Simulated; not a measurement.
# O6Sr2YRu, PBE: a self-consistent calculation at fixed positions

Program: an electronic-structure code (development build), plane waves with its own PAW datasets. The cell is a known structure type with other elements put in, then strained and with its atoms displaced. It was generated, and needn't be a real material.

## Input

Lengths are in Å, energies in eV and positions fractional. Keys for the starting density, mixing and convergence are left out.

```yaml
crystal:
  lattice:
    - [-0.07134, 4.069961, 4.029892]
    - [3.964497, 0.014453, 3.944099]
    - [3.991774, 4.011445, -0.012824]
  atoms:
    - { symbol: O, position: [0.734225, 0.246609, 0.286483] }
    - { symbol: O, position: [0.263013, 0.730612, 0.270591] }
    - { symbol: O, position: [0.269898, 0.737759, 0.741879] }
    - { symbol: O, position: [0.742874, 0.251358, 0.727927] }
    - { symbol: O, position: [0.266175, 0.263504, 0.740345] }
    - { symbol: O, position: [0.748116, 0.736629, 0.256235] }
    - { symbol: Sr, position: [0.235494, 0.249212, 0.261712] }
    - { symbol: Sr, position: [0.737626, 0.743605, 0.765666] }
    - { symbol: "Y", position: [0.99182, 0.004492, 0.99924] }
    - { symbol: Ru, position: [0.501163, 0.499874, 0.513174] }
kpoints:
  mp_grid: { grid: [4, 4, 4], shift: [0.0, 0.0, 0.0] }
magnetization:
  spin_polarized: false
scf:
  occupations: { method: fermi_dirac }
  lower_state_search: "off"
hamiltonian:
  pseudopotentials: { kind: paw }
  xc: pbe
basis:
  ecutwfc: 420
```

## Result

- Free energy: -20228.6930 eV per cell, -2022.8693 eV per atom (its zero depends on the PAW datasets)
- Energy extrapolated to zero smearing: -20228.5911 eV per cell
- Valence electrons: 83
- k-points at the start of the run: 36
- Spin: not polarised

Electrons near each atom are the smooth valence density's integral over a sphere (radii in Å: O 0.95, Sr 1.40, Y 1.40, Ru 1.40). The spheres may overlap, only waves up to 11 Å⁻¹ are summed, and the values aren't ionic charges.

| Atom | Electrons |
|---|---|
| O 1 | 5.74 |
| O 2 | 5.71 |
| O 3 | 5.77 |
| O 4 | 5.79 |
| O 5 | 5.75 |
| O 6 | 5.76 |
| Sr 7 | 8.02 |
| Sr 8 | 8.02 |
| Y 9 | 9.67 |
| Ru 10 | 16.48 |

Long-wave Fourier components of the smooth valence density, as the integral over the cell of the density times exp(-iG·r), in electrons:

| h k l | d, Å | Re | Im |
|---|---|---|---|
| 1 0 0 | 4.718 | -7.15 | 0.55 |
| 0 0 1 | 4.627 | -7.98 | 1.11 |
| 1 1 1 | 4.607 | -7.67 | 1.27 |
| 0 1 0 | 4.585 | -6.82 | -0.27 |
| 1 0 1 | 4.033 | 16.8 | -1.91 |
| 0 1 1 | 4.013 | 16.8 | 0.83 |
| 1 1 0 | 3.992 | 16.8 | 0.00 |
| 1 0 -1 | 2.865 | 14.2 | 2.05 |
| 2 1 1 | 2.863 | 14.2 | 0.36 |
| 1 -1 0 | 2.860 | 14.2 | 1.70 |
| 1 1 2 | 2.829 | 14.2 | -1.32 |
| 0 1 -1 | 2.812 | 13.7 | 2.34 |
| 1 2 1 | 2.796 | 13.6 | 0.76 |
| 2 0 1 | 2.453 | -2.88 | 1.23 |

This state isn't known to be the ground state.
